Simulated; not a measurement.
# Os7AlB2Ru2, a composed functional: a self-consistent calculation at fixed positions

Program: an electronic-structure code (development build), plane waves with its own PAW datasets. The cell is a stack of two films. It was generated, and needn't be a real material.

## Input

Lengths are in Å, energies in eV and positions fractional. Keys for the starting density, mixing and convergence are left out.

```yaml
crystal:
  lattice:
    - [2.77593, -0.034668, 0.001962]
    - [-0.477857, 2.692638, -0.041231]
    - [0.014569, -0.309664, 20.426568]
  atoms:
    - { symbol: Os, position: [0.671174, 0.134752, 0.047093] }
    - { symbol: Os, position: [0.1794, 0.555238, 0.134995] }
    - { symbol: Os, position: [0.731385, 0.112722, 0.23235] }
    - { symbol: Os, position: [0.180298, 0.588477, 0.327018] }
    - { symbol: Os, position: [0.680141, 0.152536, 0.42204] }
    - { symbol: Os, position: [0.151722, 0.625371, 0.51422] }
    - { symbol: Os, position: [0.647659, 0.0935, 0.606562] }
    - { symbol: Al, position: [0.540262, 0.544479, 0.935838] }
    - { symbol: B, position: [0.50873, 0.465547, 0.803719] }
    - { symbol: B, position: [0.564697, 0.011664, 0.768204] }
    - { symbol: Ru, position: [0.014114, 0.490349, 0.728131] }
    - { symbol: Ru, position: [0.040749, 0.006572, 0.84606] }
kpoints:
  mp_grid: { grid: [7, 7, 1], shift: [0.0, 0.0, 0.5] }
magnetization:
  spin_polarized: false
scf:
  occupations: { method: fermi_dirac }
  lower_state_search: "off"
hamiltonian:
  pseudopotentials: { kind: paw }
  xc: { exchange: { rpbe: 0.36, rpw86: 0.64 }, correlation: pbe }
basis:
  ecutwfc: 420
```

## Result

- Free energy: -92735.2605 eV per cell, -7727.9384 eV per atom (its zero depends on the PAW datasets)
- Energy extrapolated to zero smearing: -92735.1269 eV per cell
- Valence electrons: 153
- k-points at the start of the run: 25
- Spin: not polarised

Electrons near each atom are the smooth valence density's integral over a sphere (radii in Å: Os 1.40, Al 1.40, B 1.15, Ru 1.40). The spheres may overlap, only waves up to 11 Å⁻¹ are summed, and the values aren't ionic charges.

| Atom | Electrons |
|---|---|
| Os 1 | 15.11 |
| Os 2 | 15.24 |
| Os 3 | 15.10 |
| Os 4 | 15.13 |
| Os 5 | 15.18 |
| Os 6 | 15.21 |
| Os 7 | 14.90 |
| Al 8 | 2.48 |
| B 9 | 4.57 |
| B 10 | 4.59 |
| Ru 11 | 16.14 |
| Ru 12 | 16.30 |

Long-wave Fourier components of the smooth valence density, as its integral over the cell times exp(-iG·r), in electrons:

| h k l | d, Å | Re | Im |
|---|---|---|---|
| 0 0 1 | 20.419 | -11.3 | -6.80 |
| 0 0 2 | 10.210 | -9.04 | -4.82 |
| 0 0 3 | 6.806 | -12.9 | -12.9 |
| 0 0 4 | 5.105 | -1.01 | -17.1 |
| 0 0 5 | 4.084 | 0.50 | -7.18 |
| 0 0 6 | 3.403 | -3.19 | -9.36 |
| 0 0 7 | 2.917 | 10.9 | -8.95 |
| 1 0 0 | 2.727 | 13.2 | 5.46 |
| 1 0 -1 | 2.705 | 1.75 | -8.38 |
| 1 0 1 | 2.702 | 2.03 | 8.97 |
| 0 1 0 | 2.686 | 2.44 | -10.9 |
| 0 1 -1 | 2.673 | 6.70 | -7.15 |
| 0 1 1 | 2.652 | 4.99 | 1.03 |
| 1 0 -2 | 2.638 | -17.4 | -3.77 |

This state isn't known to be the ground state.
